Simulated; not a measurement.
# Ca4I2P2, a composed functional: a self-consistent calculation at fixed positions

Program: an electronic-structure code (development build), plane waves with its own PAW datasets. The cell is a slab in vacuum. It was generated, and needn't be a real material.

## Input

Lengths are in Å, energies in eV and positions fractional. Keys for the starting density, mixing and convergence are left out.

```yaml
crystal:
  lattice:
    - [7.373196, 0.0, 0.0]
    - [-1.62282, 7.815014, 0.0]
    - [0.0, 0.0, 20.76267587]
  atoms:
    - { symbol: Ca, position: [0.850342, 0.360638, 0.4914023] }
    - { symbol: Ca, position: [0.307206, 0.374068, 0.59061154] }
    - { symbol: Ca, position: [0.554581, 0.714611, 0.44526521] }
    - { symbol: Ca, position: [0.060884, 0.783839, 0.53997388] }
    - { symbol: I, position: [0.977478, 0.988705, 0.40938847] }
    - { symbol: I, position: [0.418678, 0.10515, 0.52121715] }
    - { symbol: P, position: [0.193383, 0.513682, 0.45816858] }
    - { symbol: P, position: [0.690251, 0.62188, 0.55424554] }
kpoints:
  mp_grid: { grid: [3, 3, 1], shift: [0.0, 0.5, 0.0] }
magnetization:
  spin_polarized: false
scf:
  occupations: { method: cold, width: 0.0336 }
  lower_state_search: "off"
hamiltonian:
  pseudopotentials: { kind: paw }
  xc: { exchange: r2scan, correlation: pbesol }
efield:
  axis: 3
  dipole_correction: true
basis:
  ecutwfc: 500
```

## Result

- Free energy: -23905.6763 eV per cell, -2988.2095 eV per atom (its zero depends on the PAW datasets)
- Energy extrapolated to zero smearing: -23905.6763 eV per cell
- Valence electrons: 84
- k-points at the start of the run: 5
- Spin: not polarised

Electrons near each atom are the smooth valence density's integral over a sphere (radii in Å: Ca 1.40, I 1.40, P 1.39). The spheres may overlap, only waves up to 11 Å⁻¹ are summed, and the values aren't ionic charges.

| Atom | Electrons |
|---|---|
| Ca 1 | 8.38 |
| Ca 2 | 8.34 |
| Ca 3 | 8.38 |
| Ca 4 | 8.34 |
| I 5 | 15.10 |
| I 6 | 15.17 |
| P 7 | 4.35 |
| P 8 | 4.41 |

Long-wave Fourier components of the smooth valence density, as the integral over the cell of the density times exp(-iG·r), in electrons:

| h k l | d, Å | Re | Im |
|---|---|---|---|
| 0 0 1 | 20.763 | -77.1 | -2.70 |
| 0 0 2 | 10.381 | 58.9 | 3.89 |
| 0 1 0 | 7.815 | 8.07 | -0.50 |
| 0 1 1 | 7.314 | -2.51 | -7.94 |
| 0 1 -1 | 7.314 | -11.2 | 9.25 |
| 1 0 0 | 7.219 | 3.82 | -6.61 |
| 0 0 3 | 6.921 | -35.7 | -2.80 |
| 1 0 1 | 6.819 | 3.42 | -2.58 |
| 1 0 -1 | 6.819 | -7.77 | 14.3 |
| 0 1 2 | 6.244 | -3.59 | 11.9 |
| 0 1 -2 | 6.244 | 11.0 | -14.3 |
| 1 -1 0 | 5.939 | 13.3 | -8.94 |
| 1 0 2 | 5.927 | -11.5 | 9.60 |
| 1 0 -2 | 5.927 | 7.63 | -17.3 |

This state isn't known to be the ground state.
